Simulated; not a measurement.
# SnNbRh, HSE06 with spin-orbit coupling: a self-consistent calculation at fixed positions

Program: an electronic-structure code (development build), plane waves with its own PAW datasets. The cell is strained, with displaced atoms. It was generated, and needn't be a real material.

## Input

Lengths are in Å, energies in eV and positions fractional. Keys for the starting density, mixing and convergence are left out.

```yaml
crystal:
  lattice:
    - [0.035143, 3.159474, 3.031197]
    - [3.150889, -0.002614, 3.068955]
    - [3.11338, 3.159722, 0.034895]
  atoms:
    - { symbol: Sn, position: [0.294855, 0.245869, 0.229132] }
    - { symbol: Nb, position: [0.94534, 0.880877, 0.021535] }
    - { symbol: Rh, position: [0.463594, 0.581372, 0.343204] }
kpoints:
  mp_grid: { grid: [3, 3, 3], shift: [0, 0, 0] }
magnetization:
  noncollinear: true
  spin_orbit: true
scf:
  occupations: { method: methfessel_paxton, width: 0.0247 }
hamiltonian:
  pseudopotentials: { kind: paw_fr }
  xc: hse06
basis:
  ecutwfc: 420
```

## Result

The hybrid ran on the mesh above. Its free energy and density were then corrected to a 5×5×5 mesh, by adding the change that a PBE run showed between the two meshes.

- Free energy: -16979.9246 eV per cell, -5659.9749 eV per atom (its zero depends on the PAW datasets)
- Valence electrons: 44
- k-points at the start of the run: 14
- Spin: spinor wavefunctions, with every site's spin moment under 0.01 μB

Electrons near each atom are the smooth valence density's integral over a sphere (radii in Å: Sn 1.40, Nb 1.40, Rh 1.40). The spheres may overlap, only waves up to 11 Å⁻¹ are summed, and the values aren't ionic charges.

| Atom | Electrons |
|---|---|
| Sn 1 | 13.14 |
| Nb 2 | 11.61 |
| Rh 3 | 16.71 |

Long-wave Fourier components of the smooth valence density, as the integral over the cell of the density times exp(-iG·r), in electrons:

| h k l | d, Å | Re | Im |
|---|---|---|---|
| 0 1 0 | 3.612 | -4.67 | 2.21 |
| 1 1 1 | 3.608 | -3.55 | 8.02 |
| 0 0 1 | 3.552 | 2.44 | -20.5 |
| 1 0 0 | 3.552 | -7.01 | -9.01 |
| 1 0 1 | 3.161 | 2.34 | 13.2 |
| 0 1 1 | 3.114 | 7.25 | 7.77 |
| 1 1 0 | 3.032 | 5.46 | 5.14 |
| 1 -1 0 | 2.219 | 15.2 | 1.69 |
| 1 1 2 | 2.217 | 8.21 | 11.1 |
| 1 2 1 | 2.199 | 12.7 | 5.18 |
| 0 1 -1 | 2.189 | 9.03 | -4.80 |
| 2 1 1 | 2.187 | 11.1 | 8.02 |
| 1 0 -1 | 2.147 | 14.4 | -5.43 |
| 1 -1 1 | 1.901 | 2.93 | -12.4 |

This state isn't known to be the ground state.
